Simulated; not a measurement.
# Ir4Pr2Sn4, PBE: a self-consistent calculation at fixed positions

Program: an electronic-structure code (development build), plane waves with its own PAW datasets. The cell is disordered. It was generated, and needn't be a real material.

## Input

Lengths are in Å, energies in eV and positions fractional. Keys for the starting density, mixing and convergence are left out.

```yaml
crystal:
  lattice:
    - [6.698909, 0.764844, 1.222753]
    - [1.301343, 6.824031, -0.214314]
    - [0.056651, -0.020972, 4.904922]
  atoms:
    - { symbol: Ir, position: [0.302354, 0.131736, 0.52043] }
    - { symbol: Ir, position: [0.005861, 0.441279, 0.222034] }
    - { symbol: Pr, position: [0.546756, 0.224838, 0.98617] }
    - { symbol: Pr, position: [0.45381, 0.77918, 0.862515] }
    - { symbol: Sn, position: [0.683026, 0.882386, 0.336996] }
    - { symbol: Sn, position: [0.021946, 0.0638, 0.092271] }
    - { symbol: Ir, position: [0.19524, 0.804017, 0.423635] }
    - { symbol: Ir, position: [0.879074, 0.819942, 0.816127] }
    - { symbol: Sn, position: [0.856026, 0.43849, 0.759068] }
    - { symbol: Sn, position: [0.214891, 0.502925, 0.739033] }
kpoints:
  mp_grid: { grid: [3, 3, 4], shift: [0.0, 0.0, 0.5] }
magnetization:
  spin_polarized: false
scf:
  occupations: { method: fermi_dirac }
  lower_state_search: "off"
hamiltonian:
  pseudopotentials: { kind: paw }
  xc: pbe
basis:
  ecutwfc: 420
```

## Result

- Free energy: -85706.0635 eV per cell, -8570.6063 eV per atom (its zero depends on the PAW datasets)
- Energy extrapolated to zero smearing: -85705.6264 eV per cell
- Valence electrons: 150
- k-points at the start of the run: 18
- Spin: not polarised

Electrons near each atom are the smooth valence density's integral over a sphere (radii in Å: Ir 1.40, Pr 1.40, Sn 1.40). The spheres may overlap, only waves up to 11 Å⁻¹ are summed, and the values aren't ionic charges.

| Atom | Electrons |
|---|---|
| Ir 1 | 15.96 |
| Ir 2 | 15.93 |
| Pr 3 | 10.51 |
| Pr 4 | 10.64 |
| Sn 5 | 12.44 |
| Sn 6 | 12.44 |
| Ir 7 | 16.02 |
| Ir 8 | 16.17 |
| Sn 9 | 12.59 |
| Sn 10 | 12.72 |

Long-wave Fourier components of the smooth valence density, as its integral over the cell times exp(-iG·r), in electrons:

| h k l | d, Å | Re | Im |
|---|---|---|---|
| 0 1 0 | 6.629 | 7.95 | 10.4 |
| 1 0 0 | 6.421 | 23.2 | -11.5 |
| 1 1 0 | 5.508 | -20.8 | 2.07 |
| 0 0 1 | 4.796 | 0.39 | 8.70 |
| 1 0 1 | 4.293 | 2.56 | 15.5 |
| 0 1 -1 | 4.069 | 0.41 | 6.77 |
| 1 -1 0 | 4.047 | -8.91 | -1.57 |
| 1 1 1 | 3.812 | 1.38 | 3.81 |
| 0 1 1 | 3.725 | -11.3 | -20.2 |
| 1 0 -1 | 3.509 | 6.47 | 25.3 |
| 1 1 -1 | 3.449 | 17.1 | 3.64 |
| 1 -1 1 | 3.425 | 11.9 | 14.5 |
| 1 2 0 | 3.387 | 1.46 | 13.2 |
| 0 2 0 | 3.314 | 1.85 | 20.4 |

This state isn't known to be the ground state.
